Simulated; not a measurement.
# Ti2Yb2, PBE: a self-consistent calculation at fixed positions

Program: an electronic-structure code (development build), plane waves with its own PAW datasets. The cell is a known structure type with other elements put in, at an estimated volume. It was generated, and needn't be a real material.

## Input

Lengths are in Å, energies in eV and positions fractional. Keys for the starting density, mixing and convergence are left out.

```yaml
crystal:
  lattice:
    - [3.643926, 3.643926, 0.0]
    - [3.643926, -3.643926, 0.0]
    - [0.0, 0.0, 3.643926]
  atoms:
    - { symbol: Ti, position: [0.0, 0.5, 0.5], spin: 1, spin_axis: [0.31623, 0.31623, 0.89443] }
    - { symbol: Ti, position: [0.5, 0.0, 0.5], spin: 1, spin_axis: [0.31623, 0.31623, -0.89443] }
    - { symbol: Yb, position: [0.0, 0.0, 0.0], spin: 1, spin_axis: [0.31623, 0.31623, 0.89443] }
    - { symbol: Yb, position: [0.5, 0.5, 0.0], spin: 1, spin_axis: [0.31623, 0.31623, -0.89443] }
kpoints:
  mp_grid: { grid: [4, 4, 5], shift: [0.0, 0.0, 0.5] }
magnetization:
  noncollinear: true
  spin_orbit: false
scf:
  occupations: { method: cold, width: 0.1311 }
hamiltonian:
  pseudopotentials: { kind: paw }
  xc: pbe
basis:
  ecutwfc: 420
```

## Result

- Free energy: -32587.4226 eV per cell, -8146.8556 eV per atom (its zero depends on the PAW datasets)
- Energy extrapolated to zero smearing: -32587.4223 eV per cell
- Valence electrons: 72
- k-points at the start of the run: 27
- Spin: spinor wavefunctions
- Total spin moment of the cell: about (-0.2, -0.2, 0.0) μB

Electrons near each atom are the smooth valence density's integral over a sphere (radii in Å: Ti 1.40, Yb 1.40). The spheres may overlap, only waves up to 11 Å⁻¹ are summed, and the values aren't ionic charges. The spin moments are the program's own, under a smooth weight round each atom that overlaps its neighbours', so an atom can show some of a neighbour's spin and they needn't add up to the total.

| Atom | Electrons | Spin moment (x, y, z), μB |
|---|---|---|
| Ti 1 | 10.70 | -0.07, -0.07, 0.83 |
| Ti 2 | 10.70 | -0.07, -0.07, -0.83 |
| Yb 3 | 22.10 | 0.00, 0.00, 0.00 |
| Yb 4 | 22.10 | 0.00, 0.00, 0.00 |

Long-wave Fourier components of the smooth valence density, as its integral over the cell times exp(-iG·r), in electrons:

| h k l | d, Å | Re | Im |
|---|---|---|---|
| 0 0 1 | 3.644 | 19.6 | 0.00 |
| 1 1 0 | 3.644 | 19.7 | 0.00 |
| 1 -1 0 | 3.644 | 19.7 | 0.00 |
| 0 2 0 | 2.577 | 42.3 | 0.00 |
| 1 1 1 | 2.577 | 42.4 | 0.00 |
| 1 1 -1 | 2.577 | 42.4 | 0.00 |
| 1 -1 1 | 2.577 | 42.4 | 0.00 |
| 1 -1 -1 | 2.577 | 42.4 | 0.00 |
| 2 0 0 | 2.577 | 42.3 | 0.00 |
| 0 2 1 | 2.104 | 14.8 | 0.00 |
| 0 2 -1 | 2.104 | 14.8 | 0.00 |
| 2 0 1 | 2.104 | 14.8 | 0.00 |
| 2 0 -1 | 2.104 | 14.8 | 0.00 |
| 0 0 2 | 1.822 | 30.2 | 0.00 |

A later search on this cell and these settings reached a state 12 meV per atom lower, so the state above isn't the ground state.
